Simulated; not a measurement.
# AgEr, PBE: a self-consistent calculation at fixed positions

Program: an electronic-structure code (development build), plane waves with its own PAW datasets. The cell is a known structure type with other elements put in, at an estimated volume. It was generated, and needn't be a real material.

## Input

Lengths are in Å, energies in eV and positions fractional. Keys for the starting density, mixing and convergence are left out.

```yaml
crystal:
  lattice:
    - [3.650378, 0.0, 0.0]
    - [0.0, 3.650378, 0.0]
    - [0.0, 0.0, 3.650378]
  atoms:
    - { symbol: Ag, position: [0.0, 0.0, 0.0] }
    - { symbol: Er, position: [0.5, 0.5, 0.5] }
kpoints:
  mp_grid: { grid: [5, 5, 5], shift: [0.0, 0.0, 0.0] }
magnetization:
  spin_polarized: false
scf:
  occupations: { method: fermi_dirac, width: 0.0385 }
  lower_state_search: "off"
hamiltonian:
  pseudopotentials: { kind: paw }
  xc: pbe
basis:
  ecutwfc: 420
```

## Result

- Free energy: -19677.0777 eV per cell, -9838.5388 eV per atom (its zero depends on the PAW datasets)
- Energy extrapolated to zero smearing: -19676.9936 eV per cell
- Valence electrons: 41
- k-points at the start of the run: 10
- Spin: not polarised

Electrons near each atom are the smooth valence density's integral over a sphere (radii in Å: Ag 1.40, Er 1.40). The spheres may overlap, only waves up to 11 Å⁻¹ are summed, and the values aren't ionic charges.

| Atom | Electrons |
|---|---|
| Ag 1 | 18.12 |
| Er 2 | 19.97 |

Long-wave Fourier components of the smooth valence density, as its integral over the cell times exp(-iG·r), in electrons:

| h k l | d, Å | Re | Im |
|---|---|---|---|
| 0 0 1 | 3.650 | -1.94 | 0.00 |
| 0 1 0 | 3.650 | -1.94 | 0.00 |
| 1 0 0 | 3.650 | -1.94 | 0.00 |
| 0 1 1 | 2.581 | 24.2 | 0.00 |
| 0 1 -1 | 2.581 | 24.2 | 0.00 |
| 1 0 1 | 2.581 | 24.2 | 0.00 |
| 1 0 -1 | 2.581 | 24.2 | 0.00 |
| 1 1 0 | 2.581 | 24.2 | 0.00 |
| 1 -1 0 | 2.581 | 24.2 | 0.00 |
| 1 1 1 | 2.107 | -2.10 | 0.00 |
| 1 1 -1 | 2.107 | -2.10 | 0.00 |
| 1 -1 1 | 2.107 | -2.10 | 0.00 |
| 1 -1 -1 | 2.107 | -2.10 | 0.00 |
| 0 0 2 | 1.825 | 16.5 | 0.00 |

This state isn't known to be the ground state.
